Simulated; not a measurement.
# Rb4As2N8Li2, r2SCAN: a self-consistent calculation at fixed positions

Program: an electronic-structure code (development build), plane waves with its own PAW datasets. The cell is a known structure type with other elements put in, then strained and with its atoms displaced. It was generated, and needn't be a real material.

## Input

Lengths are in Å, energies in eV and positions fractional. Keys for the starting density, mixing and convergence are left out.

```yaml
crystal:
  lattice:
    - [5.987989, 0.057894, 0.012873]
    - [2.935757, -5.862477, 0.03858]
    - [-0.017524, 0.043499, -8.040254]
  atoms:
    - { symbol: Rb, position: [0.395578, 0.21284, 0.994221] }
    - { symbol: Rb, position: [0.587692, 0.797167, 0.493598] }
    - { symbol: As, position: [0.306378, 0.362795, 0.565339] }
    - { symbol: As, position: [0.735945, 0.611534, 0.046345] }
    - { symbol: "N", position: [0.135052, 0.672947, 0.509474] }
    - { symbol: "N", position: [0.809302, 0.35168, 0.009285] }
    - { symbol: Rb, position: [0.914723, 0.104419, 0.357915] }
    - { symbol: Rb, position: [0.059346, 0.870855, 0.863285] }
    - { symbol: "N", position: [0.377323, 0.223266, 0.377294] }
    - { symbol: "N", position: [0.62321, 0.754951, 0.84665] }
    - { symbol: Li, position: [0.824336, 0.396396, 0.77987] }
    - { symbol: Li, position: [0.240089, 0.543785, 0.261622] }
    - { symbol: "N", position: [0.115364, 0.286196, 0.677025] }
    - { symbol: "N", position: [0.906778, 0.70327, 0.146386] }
    - { symbol: "N", position: [0.57815, 0.296105, 0.676554] }
    - { symbol: "N", position: [0.385701, 0.728406, 0.165269] }
kpoints:
  mp_grid: { grid: [4, 3, 3], shift: [0.5, 0.5, 0.0] }
magnetization:
  spin_polarized: false
scf:
  occupations: { method: fermi_dirac, width: 0.0245 }
  lower_state_search: "off"
hamiltonian:
  pseudopotentials: { kind: paw }
  xc: r2scan
basis:
  ecutwfc: 500
```

## Result

- Free energy: -26317.2920 eV per cell, -1644.8307 eV per atom (its zero depends on the PAW datasets)
- Energy extrapolated to zero smearing: -26317.2673 eV per cell
- Valence electrons: 112
- k-points at the start of the run: 18
- Spin: not polarised

Electrons near each atom are the smooth valence density's integral over a sphere (radii in Å: Rb 1.40, As 1.40, N 1.02, Li 1.40). The spheres may overlap, only waves up to 11 Å⁻¹ are summed, and the values aren't ionic charges.

| Atom | Electrons |
|---|---|
| Rb 1 | 7.49 |
| Rb 2 | 7.50 |
| As 3 | 16.25 |
| As 4 | 16.43 |
| N 5 | 4.59 |
| N 6 | 5.07 |
| Rb 7 | 7.48 |
| Rb 8 | 7.49 |
| N 9 | 4.83 |
| N 10 | 4.64 |
| Li 11 | 4.10 |
| Li 12 | 3.44 |
| N 13 | 4.86 |
| N 14 | 5.00 |
| N 15 | 4.75 |
| N 16 | 4.44 |

Long-wave Fourier components of the smooth valence density, as its integral over the cell times exp(-iG·r), in electrons:

| h k l | d, Å | Re | Im |
|---|---|---|---|
| 0 0 1 | 8.040 | 1.47 | 2.58 |
| 0 1 0 | 5.890 | -17.0 | -1.16 |
| 1 0 0 | 5.380 | -5.32 | 0.46 |
| 1 1 0 | 5.296 | -13.5 | 2.93 |
| 0 1 -1 | 4.777 | -13.4 | 17.3 |
| 0 1 1 | 4.727 | 6.05 | 14.1 |
| 1 0 1 | 4.473 | 7.86 | 22.5 |
| 1 0 -1 | 4.469 | -0.23 | 24.7 |
| 1 1 -1 | 4.441 | 2.00 | -19.2 |
| 1 1 1 | 4.404 | -2.39 | -22.4 |
| 0 0 2 | 4.020 | 21.1 | -8.90 |
| 0 1 -2 | 3.337 | -7.95 | -18.5 |
| 1 -1 0 | 3.313 | 18.9 | -5.63 |
| 0 1 2 | 3.304 | -10.2 | 21.0 |

This state isn't known to be the ground state.
